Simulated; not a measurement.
# In2Ge2O7, r2SCAN: a self-consistent calculation at fixed positions

Program: an electronic-structure code (development build), plane waves with its own PAW datasets. The cell is strained, with displaced atoms. It was generated, and needn't be a real material.

## Input

Lengths are in Å, energies in eV and positions fractional. Keys for the starting density, mixing and convergence are left out.

```yaml
crystal:
  lattice:
    - [3.245683, 4.232307, 0.05351]
    - [3.264854, -4.246832, -0.022062]
    - [1.01988, -0.043686, -4.681509]
  atoms:
    - { symbol: In, position: [0.304883, 0.690167, 0.002321] }
    - { symbol: In, position: [0.688908, 0.321342, 0.986198] }
    - { symbol: Ge, position: [0.23, 0.241126, 0.606323] }
    - { symbol: Ge, position: [0.766578, 0.756786, 0.407346] }
    - { symbol: O, position: [0.987722, 0.996381, 0.50296] }
    - { symbol: O, position: [0.400645, 0.406421, 0.272232] }
    - { symbol: O, position: [0.609826, 0.605825, 0.721383] }
    - { symbol: O, position: [0.400699, 0.071496, 0.789025] }
    - { symbol: O, position: [0.930718, 0.59203, 0.21093] }
    - { symbol: O, position: [0.590395, 0.918526, 0.219012] }
    - { symbol: O, position: [0.085474, 0.40666, 0.790682] }
kpoints:
  mp_grid: { grid: [4, 4, 4], shift: [0.5, 0.0, 0.0] }
magnetization:
  spin_polarized: false
scf:
  occupations: { method: fermi_dirac }
  lower_state_search: "off"
hamiltonian:
  pseudopotentials: { kind: paw }
  xc: r2scan
basis:
  ecutwfc: 500
```

## Result

- Free energy: -23809.8565 eV per cell, -2164.5324 eV per atom (its zero depends on the PAW datasets)
- Energy extrapolated to zero smearing: -23809.8565 eV per cell
- Valence electrons: 96
- k-points at the start of the run: 32
- Spin: not polarised

Electrons near each atom are the smooth valence density's integral over a sphere (radii in Å: In 1.40, Ge 1.40, O 0.95). The spheres may overlap, only waves up to 11 Å⁻¹ are summed, and the values aren't ionic charges.

| Atom | Electrons |
|---|---|
| In 1 | 11.85 |
| In 2 | 11.74 |
| Ge 3 | 15.84 |
| Ge 4 | 16.22 |
| O 5 | 5.98 |
| O 6 | 5.91 |
| O 7 | 6.02 |
| O 8 | 5.91 |
| O 9 | 5.91 |
| O 10 | 5.88 |
| O 11 | 5.98 |

Long-wave Fourier components of the smooth valence density, as its integral over the cell times exp(-iG·r), in electrons:

| h k l | d, Å | Re | Im |
|---|---|---|---|
| 0 1 0 | 5.093 | -9.82 | 1.07 |
| 1 0 0 | 5.090 | -7.23 | -0.14 |
| 0 0 1 | 4.686 | -0.92 | 1.44 |
| 1 -1 0 | 4.239 | 14.4 | 0.01 |
| 0 1 1 | 3.800 | 5.37 | -0.32 |
| 1 0 1 | 3.751 | 3.75 | -1.34 |
| 1 0 -1 | 3.208 | -25.0 | -1.72 |
| 1 1 0 | 3.184 | -15.0 | -0.42 |
| 0 1 -1 | 3.179 | -26.6 | -0.87 |
| 1 -1 -1 | 3.172 | -35.4 | -1.81 |
| 1 -1 1 | 3.116 | -34.5 | -0.16 |
| 1 1 1 | 2.933 | 32.7 | -0.89 |
| 1 -2 0 | 2.584 | 8.44 | 0.97 |
| 2 -1 0 | 2.583 | 11.9 | 1.68 |

This state isn't known to be the ground state.
